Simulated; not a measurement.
# Li2Cu2V2O8, r2SCAN: a self-consistent calculation at fixed positions

Program: an electronic-structure code (development build), plane waves with its own PAW datasets. The cell matches entry 1000251 of the Crystallography Open Database, at 0.973 times its volume per atom.

## Input

Lengths are in Å, energies in eV and positions fractional. Keys for the starting density, mixing and convergence are left out.

```yaml
crystal:
  lattice:
    - [0.0, 5.755896, 0.0]
    - [5.61024, 0.0, 0.0]
    - [2.80512, 2.877948, -4.338969]
  atoms:
    - { symbol: Li, position: [0.0, 0.0, 0.5] }
    - { symbol: Li, position: [0.0, 0.5, 0.5] }
    - { symbol: Cu, position: [0.0, 0.0, 0.0] }
    - { symbol: Cu, position: [0.5, 0.0, 0.0] }
    - { symbol: V, position: [0.636, 0.386, 0.228] }
    - { symbol: V, position: [0.364, 0.614, 0.772] }
    - { symbol: O, position: [0.2912, 0.2748, 0.4504] }
    - { symbol: O, position: [0.7584, 0.2748, 0.4504] }
    - { symbol: O, position: [0.7088, 0.7252, 0.5496] }
    - { symbol: O, position: [0.2416, 0.7252, 0.5496] }
    - { symbol: O, position: [0.2493, 0.2345, 0.0014] }
    - { symbol: O, position: [0.2493, 0.7641, 0.0014] }
    - { symbol: O, position: [0.7507, 0.2359, 0.9986] }
    - { symbol: O, position: [0.7507, 0.7655, 0.9986] }
kpoints:
  mp_grid: { grid: [4, 4, 4], shift: [0.0, 0.0, 0.5] }
magnetization:
  spin_polarized: false
scf:
  occupations: { method: gaussian, width: 0.0117 }
  lower_state_search: "off"
hamiltonian:
  pseudopotentials: { kind: paw }
  xc: r2scan
basis:
  ecutwfc: 500
```

## Result

- Free energy: -24062.3698 eV per cell, -1718.7407 eV per atom (its zero depends on the PAW datasets)
- Energy extrapolated to zero smearing: -24062.3694 eV per cell
- Valence electrons: 118
- k-points at the start of the run: 17
- Spin: not polarised

Electrons near each atom are the smooth valence density's integral over a sphere (radii in Å: Li 1.40, Cu 1.40, V 1.40, O 0.95). The spheres may overlap, only waves up to 11 Å⁻¹ are summed, and the values aren't ionic charges.

| Atom | Electrons |
|---|---|
| Li 1 | 3.23 |
| Li 2 | 3.23 |
| Cu 3 | 19.01 |
| Cu 4 | 19.01 |
| V 5 | 14.76 |
| V 6 | 14.76 |
| O 7 | 5.77 |
| O 8 | 5.77 |
| O 9 | 5.77 |
| O 10 | 5.77 |
| O 11 | 5.77 |
| O 12 | 5.77 |
| O 13 | 5.77 |
| O 14 | 5.77 |

Long-wave Fourier components of the smooth valence density, as its integral over the cell times exp(-iG·r), in electrons:

| h k l | d, Å | Re | Im |
|---|---|---|---|
| 1 0 0 | 4.797 | -11.2 | 0.00 |
| 1 0 1 | 4.797 | 11.2 | 0.00 |
| 0 1 0 | 4.711 | 16.4 | 0.00 |
| 0 1 1 | 4.711 | 16.4 | 0.00 |
| 0 0 1 | 4.339 | 31.9 | 0.00 |
| 1 1 0 | 2.948 | 16.4 | 0.00 |
| 1 1 2 | 2.948 | -16.4 | 0.00 |
| 1 -1 1 | 2.948 | -16.4 | 0.00 |
| 1 -1 -1 | 2.948 | 16.4 | 0.00 |
| 2 0 1 | 2.878 | 8.66 | 0.00 |
| 0 2 1 | 2.805 | 40.3 | 0.00 |
| 1 0 2 | 2.585 | 13.9 | 0.00 |
| 1 0 -1 | 2.585 | -13.9 | 0.00 |
| 0 1 2 | 2.571 | 43.6 | 0.00 |

This state isn't known to be the ground state.
